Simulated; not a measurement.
# B2Re6, r2SCAN with spin-orbit coupling: a self-consistent calculation at fixed positions

Program: an electronic-structure code (development build), plane waves with its own PAW datasets. The cell is strained, with displaced atoms. It was generated, and needn't be a real material.

## Input

Lengths are in Å, energies in eV and positions fractional. Keys for the starting density, mixing and convergence are left out.

```yaml
crystal:
  lattice:
    - [2.814859, 0.058481, 0.172917]
    - [1.313202, -4.797786, 0.060211]
    - [-0.434267, -0.040912, -7.274698]
  atoms:
    - { symbol: B, position: [0.686752, 0.525286, 0.740957] }
    - { symbol: B, position: [0.233071, 0.484333, 0.246021] }
    - { symbol: Re, position: [0.499394, 0.174866, 0.749443], spin: 2, spin_axis: [-0.05959, -0.00561, -0.99821] }
    - { symbol: Re, position: [0.410898, 0.869132, 0.270051], spin: 2, spin_axis: [-0.05959, -0.00561, -0.99821] }
    - { symbol: Re, position: [0.11193, 0.776105, 0.942518], spin: 2, spin_axis: [-0.05959, -0.00561, -0.99821] }
    - { symbol: Re, position: [0.827184, 0.256249, 0.425503], spin: 2, spin_axis: [-0.05959, -0.00561, -0.99821] }
    - { symbol: Re, position: [0.880662, 0.293982, 0.081872], spin: 2, spin_axis: [-0.05959, -0.00561, -0.99821] }
    - { symbol: Re, position: [0.184495, 0.727922, 0.55734], spin: 2, spin_axis: [-0.05959, -0.00561, -0.99821] }
kpoints:
  mp_grid: { grid: [7, 4, 3], shift: [0.5, 0.5, 0.0] }
magnetization:
  noncollinear: true
  spin_orbit: true
scf:
  occupations: { method: fermi_dirac, width: 0.1011 }
hamiltonian:
  pseudopotentials: { kind: paw_fr }
  xc: r2scan
basis:
  ecutwfc: 500
```

## Result

- Free energy: -65448.0097 eV per cell, -8181.0012 eV per atom (its zero depends on the PAW datasets)
- Energy extrapolated to zero smearing: -65447.9289 eV per cell
- Valence electrons: 96
- k-points at the start of the run: 84
- Spin: spinor wavefunctions, with every site's spin moment under 0.01 μB

Electrons near each atom are the smooth valence density's integral over a sphere (radii in Å: B 1.15, Re 1.40). The spheres may overlap, only waves up to 11 Å⁻¹ are summed, and the values aren't ionic charges.

| Atom | Electrons |
|---|---|
| B 1 | 3.62 |
| B 2 | 3.83 |
| Re 3 | 14.10 |
| Re 4 | 14.36 |
| Re 5 | 13.95 |
| Re 6 | 14.26 |
| Re 7 | 14.35 |
| Re 8 | 14.26 |

Long-wave Fourier components of the smooth valence density, as its integral over the cell times exp(-iG·r), in electrons:

| h k l | d, Å | Re | Im |
|---|---|---|---|
| 0 0 1 | 7.234 | -2.12 | -3.08 |
| 0 1 0 | 4.824 | 5.59 | -1.57 |
| 0 1 1 | 4.027 | -0.61 | -1.06 |
| 0 1 -1 | 4.000 | 0.56 | 0.16 |
| 0 0 2 | 3.617 | 2.73 | 1.56 |
| 0 1 2 | 2.904 | -8.90 | 9.41 |
| 0 1 -2 | 2.884 | -5.59 | -0.25 |
| 1 0 0 | 2.716 | 3.39 | -4.06 |
| 1 1 0 | 2.659 | 16.6 | -2.32 |
| 1 0 -1 | 2.648 | 1.83 | 3.78 |
| 1 1 -1 | 2.592 | 15.2 | 1.10 |
| 1 0 1 | 2.449 | 7.16 | -1.89 |
| 0 2 0 | 2.412 | -25.8 | 5.23 |
| 0 0 3 | 2.411 | 1.58 | -1.81 |

This state isn't known to be the ground state.
